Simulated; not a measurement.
# I6Cs2Sn, PBE with spin-orbit coupling: a self-consistent calculation at fixed positions

Program: an electronic-structure code (development build), plane waves with its own PAW datasets. The cell matches entry 4335642 of the Crystallography Open Database, at 0.970 times its volume per atom.

## Input

Lengths are in Å, energies in eV and positions fractional. Keys for the starting density, mixing and convergence are left out.

```yaml
crystal:
  lattice:
    - [0.0, 5.755441, 5.755441]
    - [5.755441, 0.0, 5.755441]
    - [5.755441, 5.755441, 0.0]
  atoms:
    - { symbol: I, position: [0.75464, 0.24536, 0.24536] }
    - { symbol: I, position: [0.24536, 0.75464, 0.24536] }
    - { symbol: I, position: [0.24536, 0.75464, 0.75464] }
    - { symbol: I, position: [0.75464, 0.24536, 0.75464] }
    - { symbol: I, position: [0.24536, 0.24536, 0.75464] }
    - { symbol: I, position: [0.75464, 0.75464, 0.24536] }
    - { symbol: Cs, position: [0.25, 0.25, 0.25] }
    - { symbol: Cs, position: [0.75, 0.75, 0.75] }
    - { symbol: Sn, position: [0.0, 0.0, 0.0] }
kpoints:
  mp_grid: { grid: [3, 3, 3], shift: [0.0, 0.0, 0.0] }
magnetization:
  noncollinear: true
  spin_orbit: true
scf:
  occupations: { method: gaussian, width: 0.0112 }
hamiltonian:
  pseudopotentials: { kind: paw_fr }
  xc: pbe
basis:
  ecutwfc: 420
```

## Result

- Free energy: -62480.1985 eV per cell, -6942.2443 eV per atom (its zero depends on the PAW datasets)
- Energy extrapolated to zero smearing: -62480.1985 eV per cell
- Valence electrons: 134
- k-points at the start of the run: 4
- Spin: spinor wavefunctions, with every site's spin moment under 0.01 μB

Electrons near each atom are the smooth valence density's integral over a sphere (radii in Å: I 1.40, Cs 1.40, Sn 1.40). The spheres may overlap, only waves up to 11 Å⁻¹ are summed, and the values aren't ionic charges.

| Atom | Electrons |
|---|---|
| I 1 | 15.12 |
| I 2 | 15.12 |
| I 3 | 15.12 |
| I 4 | 15.12 |
| I 5 | 15.12 |
| I 6 | 15.12 |
| Cs 7 | 6.69 |
| Cs 8 | 6.69 |
| Sn 9 | 12.20 |

Long-wave Fourier components of the smooth valence density, as its integral over the cell times exp(-iG·r), in electrons:

| h k l | d, Å | Re | Im |
|---|---|---|---|
| 0 0 1 | 6.646 | 14.8 | 0.00 |
| 0 1 0 | 6.646 | 14.8 | 0.00 |
| 1 0 0 | 6.646 | 14.8 | 0.00 |
| 1 1 1 | 6.646 | 14.8 | 0.00 |
| 0 1 1 | 5.755 | 27.9 | 0.00 |
| 1 0 1 | 5.755 | 27.9 | 0.00 |
| 1 1 0 | 5.755 | 27.9 | 0.00 |
| 0 1 -1 | 4.070 | -5.73 | 0.00 |
| 1 0 -1 | 4.070 | -5.73 | 0.00 |
| 1 1 2 | 4.070 | -5.73 | 0.00 |
| 1 2 1 | 4.070 | -5.73 | 0.00 |
| 1 -1 0 | 4.070 | -5.73 | 0.00 |
| 2 1 1 | 4.070 | -5.73 | 0.00 |
| 1 1 -1 | 3.471 | 8.38 | 0.00 |

This state isn't known to be the ground state.
